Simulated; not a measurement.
# Zn4Sc4, a composed functional: a self-consistent calculation at fixed positions

Program: an electronic-structure code (development build), plane waves with its own PAW datasets. The cell is strained, with displaced atoms. It was generated, and needn't be a real material.

## Input

Lengths are in Å, energies in eV and positions fractional. Keys for the starting density, mixing and convergence are left out.

```yaml
crystal:
  lattice:
    - [3.392072, 0.024301, -3.389534]
    - [0.037754, 6.774134, -0.010847]
    - [3.383212, 0.013453, 3.380674]
  atoms:
    - { symbol: Zn, position: [0.991391, 0.271735, 0.481914] }
    - { symbol: Zn, position: [0.009398, 0.7183, 0.503886] }
    - { symbol: Zn, position: [0.506033, 0.270875, 0.02617] }
    - { symbol: Zn, position: [0.544928, 0.755667, 0.023414] }
    - { symbol: Sc, position: [0.996595, 0.015349, 0.003061] }
    - { symbol: Sc, position: [0.999868, 0.471034, 0.023897] }
    - { symbol: Sc, position: [0.479558, 0.993599, 0.492666] }
    - { symbol: Sc, position: [0.44755, 0.491621, 0.500706] }
kpoints:
  mp_grid: { grid: [2, 2, 2], shift: [0, 0, 0] }
magnetization:
  spin_polarized: false
scf:
  occupations: { method: gaussian, width: 0.0325 }
hamiltonian:
  pseudopotentials: { kind: paw }
  xc:
    exchange: pbe
    correlation: pbe
    exx: { coeff: 0.391, omega: 0.203 }
basis:
  ecutwfc: 420
```

## Result

The hybrid ran on the mesh above. Its free energy and density were then corrected to a 4×3×4 mesh, by adding the change that a PBE run showed between the two meshes.

- Free energy: -21822.2358 eV per cell, -2727.7795 eV per atom (its zero depends on the PAW datasets)
- Valence electrons: 92
- k-points at the start of the run: 8
- Spin: not polarised

Electrons near each atom are the smooth valence density's integral over a sphere (radii in Å: Zn 1.40, Sc 1.40). The spheres may overlap, only waves up to 11 Å⁻¹ are summed, and the values aren't ionic charges.

| Atom | Electrons |
|---|---|
| Zn 1 | 11.46 |
| Zn 2 | 11.34 |
| Zn 3 | 11.40 |
| Zn 4 | 11.27 |
| Sc 5 | 9.31 |
| Sc 6 | 9.47 |
| Sc 7 | 9.31 |
| Sc 8 | 9.45 |

Long-wave Fourier components of the smooth valence density, as its integral over the cell times exp(-iG·r), in electrons:

| h k l | d, Å | Re | Im |
|---|---|---|---|
| 0 1 0 | 6.774 | -4.69 | -2.85 |
| 1 0 0 | 4.795 | 0.98 | -0.44 |
| 0 0 1 | 4.783 | -0.29 | -5.96 |
| 1 1 0 | 3.933 | -3.90 | -0.07 |
| 0 1 1 | 3.917 | 0.89 | -1.02 |
| 0 1 -1 | 3.897 | 4.09 | -2.77 |
| 1 -1 0 | 3.895 | -1.25 | 3.61 |
| 1 0 1 | 3.388 | -8.32 | 7.28 |
| 0 2 0 | 3.387 | -8.16 | 4.38 |
| 1 0 -1 | 3.385 | -9.25 | 5.11 |
| 1 1 1 | 3.043 | -0.06 | -1.30 |
| 1 1 -1 | 3.032 | 2.40 | -3.96 |
| 1 -1 -1 | 3.024 | 5.79 | -0.41 |
| 1 -1 1 | 3.016 | 8.13 | 1.24 |

This state isn't known to be the ground state.
